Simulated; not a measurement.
# GeNiI3Be, PBE +U: a self-consistent calculation at fixed positions

Program: an electronic-structure code (development build), plane waves with its own PAW datasets. The cell is a crystal's, with a point defect. It was generated, and needn't be a real material.

## Input

Lengths are in Å, energies in eV and positions fractional. Keys for the starting density, mixing and convergence are left out.

```yaml
crystal:
  lattice:
    - [5.665172, -0.029894, -0.032734]
    - [-0.029894, 5.491493, 0.049023]
    - [-0.032734, 0.049023, 5.888757]
  atoms:
    - { symbol: Ge, position: [0.984132, 0.013875, 0.95634] }
    - { symbol: Ni, position: [0.489292, 0.53348, 0.512288], spin: 2.0 }
    - { symbol: I, position: [0.535812, 0.975182, 0.008892] }
    - { symbol: I, position: [0.991981, 0.502128, 0.032732] }
    - { symbol: I, position: [0.977787, 0.032788, 0.533289] }
    - { symbol: Be, position: [0.513975, 0.034391, 0.49528] }
kpoints:
  mp_grid: { grid: [3, 4, 3], shift: [0.0, 0.0, 0.0] }
magnetization:
  spin_polarized: true
scf:
  occupations: { method: tetrahedron }
hamiltonian:
  pseudopotentials: { kind: paw }
  xc: pbe
  hubbard:
    projectors: all-electron-ortho-atomic
    sites: [{ species: Ni, l: d, u_eff: 4.2 }]
total_charge: -1
basis:
  ecutwfc: 420
```

## Result

- Free energy: -32754.2592 eV per cell, -5459.0432 eV per atom (its zero depends on the PAW datasets)
- Valence electrons: 86
- k-points at the start of the run: 19
- Spin: collinear
- Total spin moment of the cell: about 1.1 μB

Electrons near each atom are the smooth valence density's integral over a sphere (radii in Å: Ge 1.40, Ni 1.38, I 1.40, Be 1.31). The spheres may overlap, only waves up to 11 Å⁻¹ are summed, and the values aren't ionic charges. The spin moments are the program's own, from other spheres that don't overlap.

| Atom | Electrons | Spin moment, μB |
|---|---|---|
| Ge 1 | 12.99 | -0.01 |
| Ni 2 | 17.02 | 1.01 |
| I 3 | 15.20 | 0.01 |
| I 4 | 15.19 | 0.00 |
| I 5 | 15.21 | 0.01 |
| Be 6 | 1.38 | 0.04 |

Eigenvalues of the Hubbard occupation matrices (spin up; spin down):

- Ni 2 3d: 0.97 0.99 0.99 0.99 1.00; 0.00 0.96 0.98 0.99 0.99

Long-wave Fourier components of the smooth valence density, as its integral over the cell times exp(-iG·r), in electrons:

| h k l | d, Å | Re | Im |
|---|---|---|---|
| 0 0 1 | 5.888 | 8.50 | 3.82 |
| 1 0 0 | 5.665 | 8.94 | 6.14 |
| 0 1 0 | 5.491 | 11.0 | 1.57 |
| 1 0 -1 | 4.105 | 15.1 | 1.19 |
| 1 0 1 | 4.059 | 14.5 | 6.23 |
| 0 1 1 | 4.050 | 13.4 | 6.89 |
| 0 1 -1 | 3.982 | 12.0 | -5.52 |
| 1 -1 0 | 3.964 | 12.3 | 14.0 |
| 1 1 0 | 3.922 | 12.7 | -2.17 |
| 1 -1 -1 | 3.319 | -32.9 | -10.9 |
| 1 1 1 | 3.271 | -35.5 | 11.9 |
| 1 -1 1 | 3.258 | -35.5 | 6.37 |
| 1 1 -1 | 3.257 | -35.8 | -5.85 |
| 0 0 2 | 2.944 | 50.2 | -6.30 |

This state isn't known to be the ground state.
